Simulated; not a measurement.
# Ta2O6Cd2, r2SCAN: a self-consistent calculation at fixed positions

Program: an electronic-structure code (development build), plane waves with its own PAW datasets. The cell is a known structure type with other elements put in, at an estimated volume. It was generated, and needn't be a real material.

## Input

Lengths are in Å, energies in eV and positions fractional. Keys for the starting density, mixing and convergence are left out.

```yaml
crystal:
  lattice:
    - [5.72242, 0.0, 0.0]
    - [-2.86121, 4.955766, 0.0]
    - [0.0, -3.303841, 4.732681]
  atoms:
    - { symbol: Ta, position: [0.0, 0.0, 0.0] }
    - { symbol: Ta, position: [0.5, 0.0, 0.5] }
    - { symbol: O, position: [0.8108, 0.5117, 0.753] }
    - { symbol: O, position: [0.2413, 0.0521, 0.753] }
    - { symbol: O, position: [0.7009, 0.9422, 0.753] }
    - { symbol: O, position: [0.7413, 0.9422, 0.253] }
    - { symbol: O, position: [0.2009, 0.5117, 0.253] }
    - { symbol: O, position: [0.3108, 0.0521, 0.253] }
    - { symbol: Cd, position: [0.2492, 0.4984, 0.7476] }
    - { symbol: Cd, position: [0.7492, 0.4984, 0.2476] }
kpoints:
  mp_grid: { grid: [4, 5, 4], shift: [0.0, 0.0, 0.5] }
magnetization:
  spin_polarized: false
scf:
  occupations: { method: fermi_dirac, width: 0.042 }
  lower_state_search: "off"
hamiltonian:
  pseudopotentials: { kind: paw }
  xc: r2scan
basis:
  ecutwfc: 500
```

## Result

- Free energy: -39842.3904 eV per cell, -3984.2390 eV per atom (its zero depends on the PAW datasets)
- Energy extrapolated to zero smearing: -39842.3793 eV per cell
- Valence electrons: 102
- k-points at the start of the run: 40
- Spin: not polarised

Electrons near each atom are the smooth valence density's integral over a sphere (radii in Å: Ta 1.40, O 0.95, Cd 1.40). The spheres may overlap, only waves up to 11 Å⁻¹ are summed, and the values aren't ionic charges.

| Atom | Electrons |
|---|---|
| Ta 1 | 11.44 |
| Ta 2 | 11.44 |
| O 3 | 5.73 |
| O 4 | 5.73 |
| O 5 | 5.73 |
| O 6 | 5.73 |
| O 7 | 5.73 |
| O 8 | 5.73 |
| Cd 9 | 18.45 |
| Cd 10 | 18.45 |

Long-wave Fourier components of the smooth valence density, as its integral over the cell times exp(-iG·r), in electrons:

| h k l | d, Å | Re | Im |
|---|---|---|---|
| 0 1 0 | 4.064 | -5.47 | 0.82 |
| 1 0 -1 | 4.064 | -5.48 | -0.82 |
| 1 -1 1 | 4.064 | -5.48 | 0.82 |
| 1 0 1 | 2.886 | 30.7 | 1.81 |
| 1 -1 -1 | 2.886 | 30.7 | -1.81 |
| 0 1 -2 | 2.886 | 30.7 | -1.81 |
| 1 1 -1 | 2.861 | 28.5 | 0.00 |
| 1 -2 1 | 2.861 | 28.5 | 0.00 |
| 2 -1 0 | 2.861 | 28.5 | 0.00 |
| 1 1 0 | 2.449 | -10.1 | 0.20 |
| 1 1 -2 | 2.449 | 10.1 | 0.20 |
| 1 -2 0 | 2.449 | 10.1 | 0.20 |
| 1 -2 2 | 2.449 | -10.1 | 0.20 |
| 2 -1 1 | 2.449 | 10.1 | -0.20 |

This state isn't known to be the ground state.
